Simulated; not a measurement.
# DyHf7O16, PBE +U: a self-consistent calculation at fixed positions

Program: an electronic-structure code (development build), plane waves with its own PAW datasets. The cell is a crystal's, with a point defect. It was generated, and needn't be a real material.

## Input

Lengths are in Å, energies in eV and positions fractional. Keys for the starting density, mixing and convergence are left out.

```yaml
crystal:
  lattice:
    - [0.0, 5.10377326, 5.10377326]
    - [5.10377326, 0.0, 5.10377326]
    - [5.10377326, 5.10377326, 0.0]
  atoms:
    - { symbol: Dy, position: [0.0, 0.0, 0.0], spin: 5.0 }
    - { symbol: Hf, position: [0.0, 0.0, 0.5] }
    - { symbol: Hf, position: [0.0, 0.5, 0.0] }
    - { symbol: Hf, position: [0.0, 0.5, 0.5] }
    - { symbol: Hf, position: [0.5, 0.0, 0.0] }
    - { symbol: Hf, position: [0.5, 0.0, 0.5] }
    - { symbol: Hf, position: [0.5, 0.5, 0.0] }
    - { symbol: Hf, position: [0.5, 0.5, 0.5] }
    - { symbol: O, position: [0.125, 0.125, 0.125] }
    - { symbol: O, position: [0.125, 0.125, 0.625] }
    - { symbol: O, position: [0.125, 0.625, 0.125] }
    - { symbol: O, position: [0.125, 0.625, 0.625] }
    - { symbol: O, position: [0.625, 0.125, 0.125] }
    - { symbol: O, position: [0.625, 0.125, 0.625] }
    - { symbol: O, position: [0.625, 0.625, 0.125] }
    - { symbol: O, position: [0.625, 0.625, 0.625] }
    - { symbol: O, position: [0.375, 0.375, 0.375] }
    - { symbol: O, position: [0.375, 0.375, 0.875] }
    - { symbol: O, position: [0.375, 0.875, 0.375] }
    - { symbol: O, position: [0.375, 0.875, 0.875] }
    - { symbol: O, position: [0.875, 0.375, 0.375] }
    - { symbol: O, position: [0.875, 0.375, 0.875] }
    - { symbol: O, position: [0.875, 0.875, 0.375] }
    - { symbol: O, position: [0.875, 0.875, 0.875] }
kpoints:
  mp_grid: { grid: [3, 3, 3], shift: [0.0, 0.0, 0.0] }
magnetization:
  spin_polarized: true
scf:
  occupations: { method: fermi_dirac }
hamiltonian:
  pseudopotentials: { kind: paw }
  xc: pbe
  hubbard:
    projectors: all-electron-ortho-atomic
    sites: [{ species: Dy, l: f, u_eff: 3.25 }]
basis:
  ecutwfc: 420
total_charge: -1
```

## Result

- Free energy: -129756.5001 eV per cell, -5406.5208 eV per atom (its zero depends on the PAW datasets)
- Energy extrapolated to zero smearing: -129756.5001 eV per cell
- Valence electrons: 299
- k-points at the start of the run: 14 (the crystal's symmetry wasn't imposed)
- Spin: collinear

Electrons near each atom are the smooth valence density's integral over a sphere (radii in Å: Dy 1.40, Hf 1.40, O 0.95). The spheres may overlap, only waves up to 11 Å⁻¹ are summed, and the values aren't ionic charges. The spin moments are the program's own, from other spheres that don't overlap.

| Atom | Electrons | Spin moment, μB |
|---|---|---|
| Dy 1 | 18.34 | 4.87 |
| Hf 2 | 24.12 | 0.00 |
| Hf 3 | 24.12 | 0.00 |
| Hf 4 | 24.12 | 0.00 |
| Hf 5 | 24.12 | 0.00 |
| Hf 6 | 24.12 | 0.00 |
| Hf 7 | 24.12 | 0.00 |
| Hf 8 | 24.12 | 0.00 |
| O 9 | 5.82 | 0.01 |
| O 10 | 5.82 | 0.01 |
| O 11 | 5.82 | 0.00 |
| O 12 | 5.82 | 0.00 |
| O 13 | 5.82 | 0.00 |
| O 14 | 5.82 | 0.00 |
| O 15 | 5.82 | 0.00 |
| O 16 | 5.82 | 0.00 |
| O 17 | 5.82 | 0.00 |
| O 18 | 5.82 | 0.00 |
| O 19 | 5.82 | 0.00 |
| O 20 | 5.82 | 0.00 |
| O 21 | 5.82 | 0.00 |
| O 22 | 5.82 | 0.00 |
| O 23 | 5.82 | 0.01 |
| O 24 | 5.82 | 0.01 |

Eigenvalues of the Hubbard occupation matrices (spin up; spin down):

- Dy 1 4f: 1.00 1.00 1.00 1.00 1.00 1.00 1.00; 0.01 0.01 0.01 0.01 0.06 0.99 1.00

Long-wave Fourier components of the smooth valence density, as its integral over the cell times exp(-iG·r), in electrons:

| h k l | d, Å | Re | Im |
|---|---|---|---|
| 0 0 1 | 5.893 | -5.51 | 0.00 |
| 0 1 0 | 5.893 | -5.51 | 0.00 |
| 1 0 0 | 5.893 | -5.51 | 0.00 |
| 1 1 1 | 5.893 | -5.51 | 0.00 |
| 0 1 1 | 5.104 | -5.48 | 0.00 |
| 1 0 1 | 5.104 | -5.48 | 0.00 |
| 1 1 0 | 5.104 | -5.48 | 0.00 |
| 0 1 -1 | 3.609 | -4.99 | 0.00 |
| 1 0 -1 | 3.609 | -4.99 | 0.00 |
| 1 1 2 | 3.609 | -5.00 | 0.00 |
| 1 -1 0 | 3.609 | -5.00 | 0.00 |
| 1 2 1 | 3.609 | -4.99 | 0.00 |
| 2 1 1 | 3.609 | -4.99 | 0.00 |
| 0 1 2 | 3.078 | -4.81 | 0.00 |

This state isn't known to be the ground state. An open f shell has many self-consistent states, and a run often ends in a higher one.
